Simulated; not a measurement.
# AlSe4Ni2Zn, r2SCAN: a self-consistent calculation at fixed positions

Program: an electronic-structure code (development build), plane waves with its own PAW datasets. The cell is a known structure type with other elements put in, at an estimated volume. It was generated, and needn't be a real material.

## Input

Lengths are in Å, energies in eV and positions fractional. Keys for the starting density, mixing and convergence are left out.

```yaml
crystal:
  lattice:
    - [0.0, 5.469583, 0.0]
    - [5.469583, 0.0, 0.0]
    - [2.734792, 2.734792, -5.451025]
  atoms:
    - { symbol: Al, position: [0.5, 0.5, 0.0] }
    - { symbol: Se, position: [0.6301, 0.6301, 0.2572] }
    - { symbol: Se, position: [0.3699, 0.8873, 0.7428] }
    - { symbol: Se, position: [0.1127, 0.1127, 0.2572] }
    - { symbol: Se, position: [0.8873, 0.3699, 0.7428] }
    - { symbol: Ni, position: [0.75, 0.25, 0.5] }
    - { symbol: Ni, position: [0.25, 0.75, 0.5] }
    - { symbol: Zn, position: [0.0, 0.0, 0.0] }
kpoints:
  mp_grid: { grid: [4, 4, 4], shift: [0.0, 0.0, 0.0] }
magnetization:
  spin_polarized: false
scf:
  occupations: { method: gaussian, width: 0.2293 }
  lower_state_search: "off"
hamiltonian:
  pseudopotentials: { kind: paw }
  xc: r2scan
basis:
  ecutwfc: 500
```

## Result

- Free energy: -37473.2315 eV per cell, -4684.1539 eV per atom (its zero depends on the PAW datasets)
- Energy extrapolated to zero smearing: -37473.1452 eV per cell
- Valence electrons: 115
- k-points at the start of the run: 13
- Spin: not polarised

Electrons near each atom are the smooth valence density's integral over a sphere (radii in Å: Al 1.40, Se 1.40, Ni 1.38, Zn 1.40). The spheres may overlap, only waves up to 11 Å⁻¹ are summed, and the values aren't ionic charges.

| Atom | Electrons |
|---|---|
| Al 1 | 2.15 |
| Se 2 | 15.29 |
| Se 3 | 15.29 |
| Se 4 | 15.29 |
| Se 5 | 15.29 |
| Ni 6 | 17.76 |
| Ni 7 | 17.76 |
| Zn 8 | 11.69 |

Long-wave Fourier components of the smooth valence density, as its integral over the cell times exp(-iG·r), in electrons:

| h k l | d, Å | Re | Im |
|---|---|---|---|
| 0 0 1 | 5.451 | -23.0 | 0.00 |
| 1 0 0 | 4.889 | 10.8 | 0.00 |
| 0 1 0 | 4.889 | 10.8 | 0.00 |
| 0 1 1 | 4.889 | 10.8 | 0.00 |
| 1 0 1 | 4.889 | 10.8 | 0.00 |
| 1 -1 0 | 3.868 | -19.5 | 0.00 |
| 1 1 1 | 3.868 | -19.5 | 0.00 |
| 1 -1 -1 | 3.154 | 37.0 | 44.8 |
| 1 1 0 | 3.154 | 37.0 | -44.8 |
| 1 -1 1 | 3.154 | 37.0 | -44.8 |
| 1 1 2 | 3.154 | 37.0 | 44.8 |
| 0 1 2 | 3.027 | 6.24 | 0.00 |
| 0 1 -1 | 3.027 | 6.24 | 0.00 |
| 1 0 -1 | 3.027 | 6.24 | 0.00 |

This state isn't known to be the ground state.
